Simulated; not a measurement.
# F6FeSnSBeO4, a composed functional: a self-consistent calculation at fixed positions

Program: an electronic-structure code (development build), plane waves with its own PAW datasets. The cell is a stack of two films. It was generated, and needn't be a real material.

## Input

Lengths are in Å, energies in eV and positions fractional. Keys for the starting density, mixing and convergence are left out.

```yaml
crystal:
  lattice:
    - [5.155994, -0.024571, -0.045341]
    - [-2.456386, -4.357875, 0.032357]
    - [-0.087455, -0.023872, 9.863851]
  atoms:
    - { symbol: F, position: [0.263495, 0.776712, 0.48128] }
    - { symbol: F, position: [0.639882, 0.565821, 0.484185] }
    - { symbol: F, position: [0.048244, 0.195725, 0.491643] }
    - { symbol: F, position: [0.706235, 0.882739, 0.219471] }
    - { symbol: F, position: [0.330136, 0.14079, 0.210463] }
    - { symbol: F, position: [0.896794, 0.5236, 0.220867] }
    - { symbol: Fe, position: [0.301059, 0.515396, 0.081126] }
    - { symbol: Sn, position: [0.980171, 0.83308, 0.342719] }
    - { symbol: S, position: [0.979284, 0.530195, 0.797557] }
    - { symbol: Be, position: [0.320488, 0.19337, 0.876181] }
    - { symbol: O, position: [0.664144, 0.23236, 0.824438] }
    - { symbol: O, position: [0.091377, 0.805638, 0.889712] }
    - { symbol: O, position: [0.917975, 0.622408, 0.675811] }
    - { symbol: O, position: [0.222645, 0.393569, 0.800114] }
kpoints:
  mp_grid: { grid: [4, 4, 2], shift: [0.0, 0.0, 0.5] }
magnetization:
  spin_polarized: false
scf:
  occupations: { method: fermi_dirac, width: 0.0215 }
  lower_state_search: "off"
hamiltonian:
  pseudopotentials: { kind: paw }
  xc: { exchange: rpw86, correlation: vwn5 }
total_charge: -1
basis:
  ecutwfc: 420
```

## Result

- Free energy: -18957.5420 eV per cell, -1354.1101 eV per atom (its zero depends on the PAW datasets)
- Energy extrapolated to zero smearing: -18957.5173 eV per cell
- Valence electrons: 105
- k-points at the start of the run: 16
- Spin: not polarised

Electrons near each atom are the smooth valence density's integral over a sphere (radii in Å: F 0.96, Fe 1.40, Sn 1.40, S 1.32, Be 1.31, O 0.95). The spheres may overlap, only waves up to 11 Å⁻¹ are summed, and the values aren't ionic charges.

| Atom | Electrons |
|---|---|
| F 1 | 6.65 |
| F 2 | 6.65 |
| F 3 | 6.61 |
| F 4 | 6.74 |
| F 5 | 6.67 |
| F 6 | 6.79 |
| Fe 7 | 14.84 |
| Sn 8 | 12.57 |
| S 9 | 9.17 |
| Be 10 | 3.37 |
| O 11 | 5.81 |
| O 12 | 5.95 |
| O 13 | 6.04 |
| O 14 | 5.80 |

Long-wave Fourier components of the smooth valence density, as its integral over the cell times exp(-iG·r), in electrons:

| h k l | d, Å | Re | Im |
|---|---|---|---|
| 0 0 1 | 9.863 | -1.39 | -14.3 |
| 0 0 2 | 4.931 | -8.46 | 5.51 |
| 1 0 0 | 4.503 | 18.1 | -11.6 |
| 1 -1 0 | 4.377 | 5.34 | -7.68 |
| 0 1 0 | 4.370 | -17.0 | 13.0 |
| 1 0 -1 | 4.117 | -8.81 | -13.0 |
| 1 0 1 | 4.077 | -9.96 | -9.06 |
| 1 -1 -1 | 4.027 | -7.24 | 23.9 |
| 0 1 1 | 4.002 | 0.45 | -16.0 |
| 0 1 -1 | 3.988 | -19.1 | 0.06 |
| 1 -1 1 | 3.974 | -3.78 | -2.88 |
| 1 0 -2 | 3.347 | -2.63 | -25.7 |
| 1 0 2 | 3.304 | -12.3 | -2.90 |
| 1 -1 -2 | 3.302 | -9.86 | 15.6 |

This state isn't known to be the ground state.
